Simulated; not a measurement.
# Sn4Se4, r2SCAN: a self-consistent calculation at fixed positions

Program: an electronic-structure code (development build), plane waves with its own PAW datasets. The cell is a known structure type with other elements put in, at an estimated volume. It was generated, and needn't be a real material.

## Input

Lengths are in Å, energies in eV and positions fractional. Keys for the starting density, mixing and convergence are left out.

```yaml
crystal:
  lattice:
    - [6.897713, 0.0, 0.0]
    - [0.0, 3.72959, 0.0]
    - [0.0, 0.0, 6.64153]
  atoms:
    - { symbol: Sn, position: [0.01, 0.25, 0.81] }
    - { symbol: Sn, position: [0.49, 0.75, 0.31] }
    - { symbol: Sn, position: [0.51, 0.25, 0.69] }
    - { symbol: Sn, position: [0.99, 0.75, 0.19] }
    - { symbol: Se, position: [0.22, 0.25, 0.42] }
    - { symbol: Se, position: [0.28, 0.75, 0.92] }
    - { symbol: Se, position: [0.72, 0.25, 0.08] }
    - { symbol: Se, position: [0.78, 0.75, 0.58] }
kpoints:
  mp_grid: { grid: [3, 5, 3], shift: [0.0, 0.5, 0.5] }
magnetization:
  spin_polarized: false
scf:
  occupations: { method: methfessel_paxton, width: 0.0615 }
  lower_state_search: "off"
hamiltonian:
  pseudopotentials: { kind: paw }
  xc: r2scan
basis:
  ecutwfc: 500
```

## Result

- Free energy: -46066.1348 eV per cell, -5758.2669 eV per atom (its zero depends on the PAW datasets)
- Energy extrapolated to zero smearing: -46066.1336 eV per cell
- Valence electrons: 120
- k-points at the start of the run: 12
- Spin: not polarised

Electrons near each atom are the smooth valence density's integral over a sphere (radii in Å: Sn 1.40, Se 1.40). The spheres may overlap, only waves up to 11 Å⁻¹ are summed, and the values aren't ionic charges.

| Atom | Electrons |
|---|---|
| Sn 1 | 12.29 |
| Sn 2 | 12.29 |
| Sn 3 | 12.29 |
| Sn 4 | 12.29 |
| Se 5 | 15.20 |
| Se 6 | 15.20 |
| Se 7 | 15.20 |
| Se 8 | 15.20 |

Long-wave Fourier components of the smooth valence density, as its integral over the cell times exp(-iG·r), in electrons:

| h k l | d, Å | Re | Im |
|---|---|---|---|
| 1 0 1 | 4.784 | 7.09 | 0.00 |
| 1 0 -1 | 4.784 | 7.09 | 0.00 |
| 2 0 0 | 3.449 | -8.05 | 0.00 |
| 0 0 2 | 3.321 | -0.82 | 0.00 |
| 0 1 1 | 3.252 | 10.1 | 0.00 |
| 0 1 -1 | 3.252 | -10.1 | 0.00 |
| 2 0 1 | 3.061 | -3.95 | 0.00 |
| 2 0 -1 | 3.061 | 3.95 | 0.00 |
| 1 0 2 | 2.992 | 37.6 | 0.00 |
| 1 0 -2 | 2.992 | -37.6 | 0.00 |
| 1 1 1 | 2.941 | 36.4 | 0.00 |
| 1 1 -1 | 2.941 | 36.4 | 0.00 |
| 1 -1 1 | 2.941 | -36.4 | 0.00 |
| 1 -1 -1 | 2.941 | -36.4 | 0.00 |

This state isn't known to be the ground state.
